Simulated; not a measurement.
# P2ZrH2O6, a composed functional: a self-consistent calculation at fixed positions

Program: an electronic-structure code (development build), plane waves with its own PAW datasets. The cell is a known structure type with other elements put in, at an estimated volume, with no exact symmetry. It was generated, and needn't be a real material.

## Input

Lengths are in Å, energies in eV and positions fractional. Keys for the starting density, mixing and convergence are left out.

```yaml
crystal:
  lattice:
    - [5.29619524, 0.05016473, -0.0185702]
    - [-2.604654, 4.58926802, 0.01854895]
    - [-0.01912266, 0.01101483, 5.36120357]
  atoms:
    - { symbol: P, position: [0.335857, 0.671701, 0.299099] }
    - { symbol: P, position: [0.65419, 0.330025, 0.70125] }
    - { symbol: Zr, position: [0.000387, 0.002289, 0.004228] }
    - { symbol: H, position: [0.33448, 0.669393, 0.549086] }
    - { symbol: H, position: [0.669368, 0.333503, 0.444763] }
    - { symbol: O, position: [0.182675, 0.819055, 0.219985] }
    - { symbol: O, position: [0.179651, 0.360216, 0.210941] }
    - { symbol: O, position: [0.636116, 0.823227, 0.212673] }
    - { symbol: O, position: [0.825327, 0.188198, 0.783285] }
    - { symbol: O, position: [0.814618, 0.634118, 0.785247] }
    - { symbol: O, position: [0.357177, 0.181791, 0.78616] }
kpoints:
  mp_grid: { grid: [4, 4, 4], shift: [0.0, 0.5, 0.5] }
magnetization:
  spin_polarized: false
scf:
  occupations: { method: fermi_dirac, width: 0.076 }
  lower_state_search: "off"
hamiltonian:
  pseudopotentials: { kind: paw }
  xc: { exchange: { slater: 0.4, b88: 0.6 }, correlation: pbe }
basis:
  ecutwfc: 420
```

## Result

- Free energy: -9010.2464 eV per cell, -819.1133 eV per atom (its zero depends on the PAW datasets)
- Energy extrapolated to zero smearing: -9010.2464 eV per cell
- Valence electrons: 60
- k-points at the start of the run: 32
- Spin: not polarised

Electrons near each atom are the smooth valence density's integral over a sphere (radii in Å: P 1.39, Zr 1.40, H 0.66, O 0.95). The spheres may overlap, only waves up to 11 Å⁻¹ are summed, and the values aren't ionic charges.

| Atom | Electrons |
|---|---|
| P 1 | 9.86 |
| P 2 | 9.78 |
| Zr 3 | 10.62 |
| H 4 | 0.82 |
| H 5 | 0.79 |
| O 6 | 6.06 |
| O 7 | 5.97 |
| O 8 | 6.01 |
| O 9 | 5.99 |
| O 10 | 5.99 |
| O 11 | 6.03 |

Long-wave Fourier components of the smooth valence density, as its integral over the cell times exp(-iG·r), in electrons:

| h k l | d, Å | Re | Im |
|---|---|---|---|
| 0 0 1 | 5.361 | 12.6 | -0.23 |
| 1 0 0 | 4.631 | 6.56 | -0.26 |
| 0 1 0 | 4.614 | 6.60 | -0.40 |
| 1 -1 0 | 4.556 | 6.64 | 0.20 |
| 1 0 -1 | 3.512 | 21.5 | 0.04 |
| 0 1 1 | 3.504 | 21.6 | -1.02 |
| 1 0 1 | 3.497 | -4.47 | -0.06 |
| 0 1 -1 | 3.490 | -4.93 | 0.36 |
| 1 -1 -1 | 3.486 | -4.33 | 0.01 |
| 1 -1 1 | 3.458 | 21.6 | 0.67 |
| 1 1 0 | 2.682 | 0.96 | -0.79 |
| 0 0 2 | 2.680 | -18.2 | -0.30 |
| 2 -1 0 | 2.648 | 0.84 | 0.12 |
| 1 -2 0 | 2.638 | 0.94 | 0.68 |

This state isn't known to be the ground state.
